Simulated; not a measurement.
# F6NiPt, RPBE: a self-consistent calculation at fixed positions

Program: an electronic-structure code (development build), plane waves with its own PAW datasets. The cell is a crystal's, with a point defect. It was generated, and needn't be a real material.

## Input

Lengths are in Å, energies in eV and positions fractional. Keys for the starting density, mixing and convergence are left out.

```yaml
crystal:
  lattice:
    - [4.980405, -0.111963, 0.027701]
    - [-2.587165, 4.465423, -0.062117]
    - [-2.496902, 1.474244, 4.657176]
  atoms:
    - { symbol: F, position: [0.507935, 0.505725, 0.49461] }
    - { symbol: Ni, position: [0.206911, 0.092199, 0.723275] }
    - { symbol: F, position: [0.874005, 0.365977, 0.765502] }
    - { symbol: F, position: [0.646123, 0.74614, 0.756341] }
    - { symbol: F, position: [0.737811, 0.880815, 0.271576] }
    - { symbol: F, position: [0.123061, 0.639663, 0.217713] }
    - { symbol: F, position: [0.412312, 0.21087, 0.308156] }
    - { symbol: Pt, position: [0.025642, 0.030209, 0.043777] }
kpoints:
  mp_grid: { grid: [5, 4, 4], shift: [0.0, 0.5, 0.5] }
magnetization:
  spin_polarized: true
scf:
  occupations: { method: fermi_dirac }
hamiltonian:
  pseudopotentials: { kind: paw }
  xc: rpbe
basis:
  ecutwfc: 420
```

## Result

- Free energy: -23230.5782 eV per cell, -2903.8223 eV per atom (its zero depends on the PAW datasets)
- Energy extrapolated to zero smearing: -23230.4849 eV per cell
- Valence electrons: 78
- k-points at the start of the run: 40
- Spin: collinear
- Total spin moment of the cell: about 2.0 μB

Electrons near each atom are the smooth valence density's integral over a sphere (radii in Å: F 0.96, Ni 1.38, Pt 1.40). The spheres may overlap, only waves up to 11 Å⁻¹ are summed, and the values aren't ionic charges. The spin moments are the program's own, from other spheres that don't overlap.

| Atom | Electrons | Spin moment, μB |
|---|---|---|
| F 1 | 6.55 | 0.35 |
| Ni 2 | 17.18 | 0.99 |
| F 3 | 6.66 | 0.05 |
| F 4 | 6.59 | 0.06 |
| F 5 | 6.66 | 0.00 |
| F 6 | 6.63 | 0.06 |
| F 7 | 6.69 | 0.12 |
| Pt 8 | 17.48 | 0.17 |

Long-wave Fourier components of the smooth valence density, as its integral over the cell times exp(-iG·r), in electrons:

| h k l | d, Å | Re | Im |
|---|---|---|---|
| 0 0 1 | 4.686 | 3.80 | 5.62 |
| 0 1 0 | 4.230 | 17.5 | -6.09 |
| 1 -1 -1 | 4.191 | -2.49 | -3.33 |
| 1 0 0 | 4.069 | 10.3 | -8.45 |
| 1 -1 0 | 3.774 | 27.9 | -7.21 |
| 0 1 1 | 3.697 | 22.2 | 3.99 |
| 1 0 -1 | 3.642 | 16.6 | -2.17 |
| 0 1 -1 | 2.777 | 2.72 | -1.89 |
| 1 -1 -2 | 2.724 | 6.42 | 9.61 |
| 1 0 1 | 2.707 | 19.5 | 2.70 |
| 1 -2 -1 | 2.580 | -5.10 | -1.42 |
| 2 -1 -1 | 2.488 | -6.52 | 3.70 |
| 1 1 0 | 2.482 | -0.80 | -11.5 |
| 1 -1 1 | 2.394 | 3.77 | 8.75 |

This state isn't known to be the ground state.
